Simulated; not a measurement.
# Au4Ca4Pb2, PBE0: a self-consistent calculation at fixed positions

Program: an electronic-structure code (development build), plane waves with its own PAW datasets. The cell is a crystal's, with a point defect. It was generated, and needn't be a real material.

## Input

Lengths are in Å, energies in eV and positions fractional. Keys for the starting density, mixing and convergence are left out.

```yaml
crystal:
  lattice:
    - [8.067272, 0.163807, -0.075878]
    - [0.163807, 7.850286, 0.145453]
    - [-0.036111, 0.069223, 3.728788]
  atoms:
    - { symbol: Au, position: [0.143382, 0.659587, 0.458969] }
    - { symbol: Ca, position: [0.301405, 0.167383, 0.478564] }
    - { symbol: Ca, position: [0.835631, 0.338454, 0.510992] }
    - { symbol: Ca, position: [0.665759, 0.806791, 0.535088] }
    - { symbol: Au, position: [0.631178, 0.139052, 0.014223] }
    - { symbol: Au, position: [0.868247, 0.606984, 0.973758] }
    - { symbol: Au, position: [0.340369, 0.865443, 0.019428] }
    - { symbol: Ca, position: [0.13109, 0.39191, 0.939819] }
    - { symbol: Pb, position: [0.98083, 0.006967, 0.072773] }
    - { symbol: Pb, position: [0.528405, 0.492383, 0.934405] }
kpoints:
  mp_grid: { grid: [1, 1, 3], shift: [0, 0, 0] }
magnetization:
  spin_polarized: false
scf:
  occupations: { method: fermi_dirac }
hamiltonian:
  pseudopotentials: { kind: paw }
  xc: pbe0
basis:
  ecutwfc: 420
```

## Result

The hybrid ran on the mesh above. Its free energy and density were then corrected to a 3×3×5 mesh, by adding the change that a PBE run showed between the two meshes.

- Free energy: -83685.4664 eV per cell, -8368.5466 eV per atom (its zero depends on the PAW datasets)
- Valence electrons: 144
- k-points at the start of the run: 2
- Spin: not polarised

Electrons near each atom are the smooth valence density's integral over a sphere (radii in Å: Au 1.40, Ca 1.40, Pb 1.40). The spheres may overlap, only waves up to 11 Å⁻¹ are summed, and the values aren't ionic charges.

| Atom | Electrons |
|---|---|
| Au 1 | 17.83 |
| Ca 2 | 8.50 |
| Ca 3 | 8.61 |
| Ca 4 | 8.47 |
| Au 5 | 17.88 |
| Au 6 | 18.03 |
| Au 7 | 17.81 |
| Ca 8 | 8.76 |
| Pb 9 | 12.05 |
| Pb 10 | 12.08 |

Long-wave Fourier components of the smooth valence density, as its integral over the cell times exp(-iG·r), in electrons:

| h k l | d, Å | Re | Im |
|---|---|---|---|
| 1 0 0 | 8.061 | 4.84 | 1.34 |
| 0 1 0 | 7.841 | -4.37 | 11.8 |
| 1 1 0 | 5.742 | -1.63 | 3.85 |
| 1 -1 0 | 5.507 | -25.9 | -13.9 |
| 2 0 0 | 4.030 | -5.88 | -4.69 |
| 0 2 0 | 3.921 | 2.00 | -15.3 |
| 0 0 1 | 3.726 | 30.9 | -1.12 |
| 2 1 0 | 3.647 | -10.8 | 0.07 |
| 1 2 0 | 3.585 | 15.9 | -5.25 |
| 2 -1 0 | 3.525 | 4.30 | 6.33 |
| 1 -2 0 | 3.469 | -7.61 | 13.4 |
| 0 1 1 | 3.416 | 8.77 | -13.1 |
| 1 0 -1 | 3.409 | -3.85 | 16.0 |
| 1 0 1 | 3.357 | -14.6 | 6.61 |

This state isn't known to be the ground state.
